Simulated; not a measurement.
# Te2KGdCd2S2, r2SCAN +U: a self-consistent calculation at fixed positions

Program: an electronic-structure code (development build), plane waves with its own PAW datasets. The cell is a stack of two films. It was generated, and needn't be a real material.

## Input

Lengths are in Å, energies in eV and positions fractional. Keys for the starting density, mixing and convergence are left out.

```yaml
crystal:
  lattice:
    - [4.377182, -0.029598, 0.130538]
    - [2.214223, -3.781906, -0.054533]
    - [0.473708, 0.502003, 15.436127]
  atoms:
    - { symbol: Te, position: [0.755329, 0.919271, 0.250015] }
    - { symbol: Te, position: [0.147566, 0.235525, 0.482038] }
    - { symbol: K, position: [0.106013, 0.25367, 0.078334] }
    - { symbol: Gd, position: [0.457181, 0.592503, 0.360009] }
    - { symbol: Cd, position: [0.807929, 0.297266, 0.671463] }
    - { symbol: Cd, position: [0.166226, 0.617378, 0.869598] }
    - { symbol: S, position: [0.120706, 0.640796, 0.720293] }
    - { symbol: S, position: [0.494868, 0.92938, 0.920172] }
kpoints:
  mp_grid: { grid: [5, 5, 2], shift: [0.5, 0.0, 0.5] }
magnetization:
  spin_polarized: true
scf:
  occupations: { method: fermi_dirac }
hamiltonian:
  pseudopotentials: { kind: paw }
  xc: r2scan
  hubbard:
    projectors: all-electron-ortho-atomic
    sites: [{ species: Gd, l: f, u_eff: 3.84 }]
basis:
  ecutwfc: 500
```

## Result

- Free energy: -43234.4899 eV per cell, -5404.3112 eV per atom (its zero depends on the PAW datasets)
- Energy extrapolated to zero smearing: -43234.4890 eV per cell
- Valence electrons: 111
- k-points at the start of the run: 25
- Spin: collinear
- Total spin moment of the cell: about 7.0 μB

Electrons near each atom are the smooth valence density's integral over a sphere (radii in Å: Te 1.40, K 1.40, Gd 1.40, Cd 1.40, S 1.32). The spheres may overlap, only waves up to 11 Å⁻¹ are summed, and the values aren't ionic charges. The spin moments are the program's own, from other spheres that don't overlap.

| Atom | Electrons | Spin moment, μB |
|---|---|---|
| Te 1 | 14.29 | -0.05 |
| Te 2 | 14.19 | -0.06 |
| K 3 | 7.85 | 0.00 |
| Gd 4 | 15.61 | 7.05 |
| Cd 5 | 18.55 | 0.00 |
| Cd 6 | 18.77 | 0.00 |
| S 7 | 5.39 | 0.00 |
| S 8 | 5.32 | 0.00 |

Eigenvalues of the Hubbard occupation matrices (spin up; spin down):

- Gd 4 4f: 1.00 1.00 1.00 1.00 1.00 1.00 1.00; 0.00 0.00 0.00 0.00 0.01 0.01 0.01

Long-wave Fourier components of the smooth valence density, as its integral over the cell times exp(-iG·r), in electrons:

| h k l | d, Å | Re | Im |
|---|---|---|---|
| 0 0 1 | 15.391 | -10.9 | 5.16 |
| 0 0 2 | 7.696 | -12.6 | 18.2 |
| 0 0 3 | 5.130 | 7.18 | 5.05 |
| 0 0 4 | 3.848 | -12.2 | 12.9 |
| 1 1 0 | 3.806 | 6.44 | 1.57 |
| 0 1 0 | 3.761 | -14.1 | -4.88 |
| 1 0 0 | 3.752 | 12.0 | -6.26 |
| 1 0 1 | 3.719 | 9.46 | 9.14 |
| 1 1 1 | 3.713 | -10.2 | 28.6 |
| 0 1 -1 | 3.709 | -5.18 | 30.9 |
| 1 1 -1 | 3.678 | -7.54 | 7.55 |
| 0 1 1 | 3.600 | 11.1 | 1.37 |
| 1 0 -1 | 3.576 | -1.47 | -23.9 |
| 1 0 2 | 3.491 | 28.4 | -39.0 |

This state isn't known to be the ground state.
